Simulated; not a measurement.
# BaCaMoO6, r2SCAN: a self-consistent calculation at fixed positions

Program: an electronic-structure code (development build), plane waves with its own PAW datasets. The cell is a crystal's, with a point defect. It was generated, and needn't be a real material.

## Input

Lengths are in Å, energies in eV and positions fractional. Keys for the starting density, mixing and convergence are left out.

```yaml
crystal:
  lattice:
    - [0.068756, 4.265864, 4.117745]
    - [4.283823, -0.037951, 4.224453]
    - [4.190757, 4.279505, 0.055115]
  atoms:
    - { symbol: Ba, position: [0.261474, 0.251968, 0.238251] }
    - { symbol: Ca, position: [0.999966, 0.992995, 0.996198] }
    - { symbol: Mo, position: [0.510443, 0.495974, 0.502827] }
    - { symbol: O, position: [0.721718, 0.280955, 0.265191] }
    - { symbol: O, position: [0.28452, 0.725547, 0.260855] }
    - { symbol: O, position: [0.264551, 0.735216, 0.737342] }
    - { symbol: O, position: [0.714291, 0.278369, 0.727211] }
    - { symbol: O, position: [0.287037, 0.276409, 0.709466] }
    - { symbol: O, position: [0.737219, 0.725457, 0.263617] }
kpoints:
  mp_grid: { grid: [4, 4, 4], shift: [0.5, 0.5, 0.5] }
magnetization:
  spin_polarized: true
scf:
  occupations: { method: cold, width: 0.2792 }
hamiltonian:
  pseudopotentials: { kind: paw }
  xc: r2scan
total_charge: -1
basis:
  ecutwfc: 500
```

## Result

- Free energy: -16164.0322 eV per cell, -1796.0036 eV per atom (its zero depends on the PAW datasets)
- Energy extrapolated to zero smearing: -16164.0441 eV per cell
- Valence electrons: 71
- k-points at the start of the run: 32
- Spin: collinear
- Total spin moment of the cell: about 1.1 μB

Electrons near each atom are the smooth valence density's integral over a sphere (radii in Å: Ba 1.40, Ca 1.40, Mo 1.40, O 0.95). The spheres may overlap, only waves up to 11 Å⁻¹ are summed, and the values aren't ionic charges. The spin moments are the program's own, from other spheres that don't overlap.

| Atom | Electrons | Spin moment, μB |
|---|---|---|
| Ba 1 | 7.36 | -0.01 |
| Ca 2 | 8.76 | -0.01 |
| Mo 3 | 13.91 | -0.05 |
| O 4 | 5.71 | 0.19 |
| O 5 | 5.60 | 0.47 |
| O 6 | 5.69 | 0.18 |
| O 7 | 5.77 | 0.01 |
| O 8 | 5.75 | 0.12 |
| O 9 | 5.74 | 0.11 |

Long-wave Fourier components of the smooth valence density, as its integral over the cell times exp(-iG·r), in electrons:

| h k l | d, Å | Re | Im |
|---|---|---|---|
| 0 1 0 | 4.955 | -8.19 | -6.11 |
| 1 1 1 | 4.897 | -7.27 | 7.40 |
| 0 0 1 | 4.809 | -6.36 | -5.87 |
| 1 0 0 | 4.788 | -8.85 | -5.31 |
| 1 0 1 | 4.291 | 22.7 | -0.63 |
| 0 1 1 | 4.200 | 22.1 | 1.93 |
| 1 1 0 | 4.141 | 22.3 | 1.03 |
| 1 -1 0 | 3.010 | 8.46 | -2.78 |
| 1 2 1 | 3.008 | 7.98 | 1.09 |
| 0 1 -1 | 2.998 | 8.27 | 1.01 |
| 1 1 2 | 2.994 | 7.82 | 0.56 |
| 2 1 1 | 2.962 | 8.28 | -0.23 |
| 1 0 -1 | 2.893 | 7.72 | -0.32 |
| 1 -1 1 | 2.596 | -0.41 | -1.94 |

This state isn't known to be the ground state.
